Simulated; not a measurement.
# Se2Co2, HSE06: a self-consistent calculation at fixed positions

Program: an electronic-structure code (development build), plane waves with its own PAW datasets. The cell matches entry 1540201 of the Crystallography Open Database, at 0.985 times its volume per atom.

## Input

Lengths are in Å, energies in eV and positions fractional. Keys for the starting density, mixing and convergence are left out.

```yaml
crystal:
  lattice:
    - [1.800724, 3.118944, 0.0]
    - [-1.800724, 3.118944, 0.0]
    - [0.0, 0.0, 5.173352]
  atoms:
    - { symbol: Se, position: [0.3333, 0.3334, 0.25] }
    - { symbol: Se, position: [0.6666, 0.6667, 0.75] }
    - { symbol: Co, position: [0.0, 0.0, 0.0], spin: 3.0 }
    - { symbol: Co, position: [0.0, 0.0, 0.5], spin: -3.0 }
kpoints:
  mp_grid: { grid: [6, 6, 4], shift: [0, 0, 0] }
magnetization:
  spin_polarized: true
scf:
  occupations: { method: fermi_dirac }
hamiltonian:
  pseudopotentials: { kind: paw }
  xc: hse06
basis:
  ecutwfc: 420
```

## Result

- Free energy: -21190.7946 eV per cell, -5297.6986 eV per atom (its zero depends on the PAW datasets)
- Energy extrapolated to zero smearing: -21190.7927 eV per cell
- Valence electrons: 66
- k-points at the start of the run: 47
- Spin: collinear
- Total spin moment of the cell: about 0.0 μB

Electrons near each atom are the smooth valence density's integral over a sphere (radii in Å: Se 1.40, Co 1.39). The spheres may overlap, only waves up to 11 Å⁻¹ are summed, and the values aren't ionic charges. The spin moments are the program's own, from other spheres that don't overlap.

| Atom | Electrons | Spin moment, μB |
|---|---|---|
| Se 1 | 15.47 | 0.00 |
| Se 2 | 15.47 | 0.00 |
| Co 3 | 16.80 | 2.29 |
| Co 4 | 16.80 | -2.29 |

Long-wave Fourier components of the smooth valence density, as its integral over the cell times exp(-iG·r), in electrons:

| h k l | d, Å | Re | Im |
|---|---|---|---|
| 0 1 0 | 3.119 | 14.3 | 0.00 |
| 1 0 0 | 3.119 | 14.3 | 0.00 |
| 1 1 0 | 3.119 | 14.3 | 0.00 |
| 0 1 1 | 2.671 | -17.4 | 0.01 |
| 0 1 -1 | 2.671 | 17.4 | -0.01 |
| 1 0 1 | 2.671 | -17.4 | -0.01 |
| 1 0 -1 | 2.671 | 17.4 | 0.01 |
| 1 1 1 | 2.671 | 17.4 | 0.00 |
| 1 1 -1 | 2.671 | -17.4 | 0.00 |
| 0 0 2 | 2.587 | 3.54 | 0.00 |
| 0 1 2 | 1.991 | 26.9 | 0.00 |
| 0 1 -2 | 1.991 | 26.9 | 0.00 |
| 1 0 2 | 1.991 | 26.9 | 0.00 |
| 1 0 -2 | 1.991 | 26.9 | 0.00 |

This state isn't known to be the ground state.
